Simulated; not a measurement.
# SiCaO4Li2, Hartree-Fock: a self-consistent calculation at fixed positions

Program: an electronic-structure code (development build), plane waves with its own PAW datasets. The cell matches entry 1529968 of the Crystallography Open Database, at 1.011 times its volume per atom.

## Input

Lengths are in Å, energies in eV and positions fractional. Keys for the starting density, mixing and convergence are left out.

```yaml
crystal:
  lattice:
    - [-2.533038, 2.533038, 3.255257]
    - [2.533038, -2.533038, 3.255257]
    - [2.533038, 2.533038, -3.255257]
  atoms:
    - { symbol: Si, position: [0.0, 0.0, 0.0] }
    - { symbol: Ca, position: [0.5, 0.5, 0.0] }
    - { symbol: O, position: [0.331, 0.331, 0.378] }
    - { symbol: O, position: [0.669, 0.047, 0.0] }
    - { symbol: O, position: [0.953, 0.953, 0.622] }
    - { symbol: O, position: [0.047, 0.669, 0.0] }
    - { symbol: Li, position: [0.75, 0.25, 0.5] }
    - { symbol: Li, position: [0.25, 0.75, 0.5] }
kpoints:
  mp_grid: { grid: [3, 3, 3], shift: [0, 0, 0] }
magnetization:
  spin_polarized: false
scf:
  occupations: { method: fermi_dirac, width: 0.1486 }
hamiltonian:
  pseudopotentials: { kind: paw }
  xc: hf
basis:
  ecutwfc: 420
```

## Result

The hybrid ran on the mesh above. Its free energy and density were then corrected to a 5×5×5 mesh, by adding the change that a PBE run showed between the two meshes.

- Free energy: -5080.5142 eV per cell, -635.0643 eV per atom (its zero depends on the PAW datasets)
- Valence electrons: 44
- k-points at the start of the run: 6
- Spin: not polarised

Electrons near each atom are the smooth valence density's integral over a sphere (radii in Å: Si 1.40, Ca 1.40, O 0.95, Li 1.40). The spheres may overlap, only waves up to 11 Å⁻¹ are summed, and the values aren't ionic charges.

| Atom | Electrons |
|---|---|
| Si 1 | 7.14 |
| Ca 2 | 8.36 |
| O 3 | 5.96 |
| O 4 | 5.96 |
| O 5 | 5.96 |
| O 6 | 5.96 |
| Li 7 | 3.67 |
| Li 8 | 3.67 |

Long-wave Fourier components of the smooth valence density, as its integral over the cell times exp(-iG·r), in electrons:

| h k l | d, Å | Re | Im |
|---|---|---|---|
| 1 0 -1 | 3.998 | -0.15 | 0.00 |
| 0 1 0 | 3.998 | -0.15 | 0.00 |
| 0 1 -1 | 3.998 | -0.15 | 0.00 |
| 1 0 0 | 3.998 | -0.15 | 0.00 |
| 1 -1 0 | 3.582 | 6.48 | 0.00 |
| 0 0 1 | 3.582 | 6.48 | 0.00 |
| 1 1 -1 | 3.255 | -1.12 | 0.00 |
| 1 -1 -1 | 2.533 | -3.11 | 0.00 |
| 1 -1 1 | 2.533 | -3.11 | 0.00 |
| 2 0 -1 | 2.409 | 7.86 | -13.2 |
| 0 2 -1 | 2.409 | 7.86 | -13.2 |
| 1 1 0 | 2.409 | 7.86 | 13.2 |
| 1 1 -2 | 2.409 | 7.86 | 13.2 |
| 2 -1 -1 | 2.140 | -6.12 | -6.87 |

This state isn't known to be the ground state.
